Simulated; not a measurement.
# In4Er4, r2SCAN +U: a self-consistent calculation at fixed positions

Program: an electronic-structure code (development build), plane waves with its own PAW datasets. The cell is strained, with displaced atoms. It was generated, and needn't be a real material.

## Input

Lengths are in Å, energies in eV and positions fractional. Keys for the starting density, mixing and convergence are left out.

```yaml
crystal:
  lattice:
    - [3.957601, 0.229116, -3.659453]
    - [0.294647, 7.529526, -0.163586]
    - [4.029344, 0.065531, 3.731195]
  atoms:
    - { symbol: In, position: [0.061643, 0.240459, 0.482421] }
    - { symbol: In, position: [0.035321, 0.719127, 0.545904] }
    - { symbol: In, position: [0.459453, 0.23678, 0.009693] }
    - { symbol: In, position: [0.480938, 0.74821, 0.964275] }
    - { symbol: Er, position: [0.950067, 0.010622, 0.084472] }
    - { symbol: Er, position: [0.031291, 0.539021, 0.028041] }
    - { symbol: Er, position: [0.467577, 0.997825, 0.47029] }
    - { symbol: Er, position: [0.446598, 0.459083, 0.543836] }
kpoints:
  mp_grid: { grid: [4, 3, 4], shift: [0.5, 0.0, 0.0] }
magnetization:
  spin_polarized: false
scf:
  occupations: { method: fermi_dirac }
hamiltonian:
  pseudopotentials: { kind: paw }
  xc: r2scan
  hubbard:
    projectors: all-electron-ortho-atomic
    sites: [{ species: Er, l: f, u_eff: 4.04 }]
basis:
  ecutwfc: 500
```

## Result

- Free energy: -70832.8907 eV per cell, -8854.1113 eV per atom (its zero depends on the PAW datasets)
- Energy extrapolated to zero smearing: -70832.8226 eV per cell
- Valence electrons: 140
- k-points at the start of the run: 24
- Spin: not polarised

Electrons near each atom are the smooth valence density's integral over a sphere (radii in Å: In 1.40, Er 1.40). The spheres may overlap, only waves up to 11 Å⁻¹ are summed, and the values aren't ionic charges.

| Atom | Electrons |
|---|---|
| In 1 | 11.64 |
| In 2 | 11.56 |
| In 3 | 11.57 |
| In 4 | 11.50 |
| Er 5 | 20.06 |
| Er 6 | 20.08 |
| Er 7 | 20.11 |
| Er 8 | 20.12 |

Eigenvalues of the Hubbard occupation matrices (for one spin):

- Er 5 4f: 0.00 0.98 0.98 0.99 0.99 0.99 1.00
- Er 6 4f: 0.00 0.96 0.98 0.99 0.99 1.00 1.00
- Er 7 4f: 0.00 0.97 0.98 0.98 0.99 0.99 1.00
- Er 8 4f: 0.00 0.96 0.98 0.99 0.99 1.00 1.00

Long-wave Fourier components of the smooth valence density, as its integral over the cell times exp(-iG·r), in electrons:

| h k l | d, Å | Re | Im |
|---|---|---|---|
| 0 1 0 | 7.508 | 0.51 | -1.48 |
| 0 0 1 | 5.474 | -1.65 | -7.64 |
| 1 0 0 | 5.360 | -0.49 | -18.3 |
| 1 1 0 | 4.547 | -6.42 | 18.3 |
| 0 1 1 | 4.465 | -5.91 | -7.01 |
| 0 1 -1 | 4.383 | 4.53 | 22.2 |
| 1 -1 0 | 4.198 | -0.08 | 3.66 |
| 1 0 1 | 3.984 | 29.8 | -0.14 |
| 0 2 0 | 3.754 | 26.5 | -7.66 |
| 1 0 -1 | 3.692 | 22.8 | 23.5 |
| 1 1 1 | 3.636 | 1.67 | 6.63 |
| 1 -1 1 | 3.413 | -0.04 | 6.63 |
| 1 1 -1 | 3.374 | 3.31 | 2.56 |
| 1 -1 -1 | 3.256 | -5.06 | 4.72 |

This state isn't known to be the ground state.
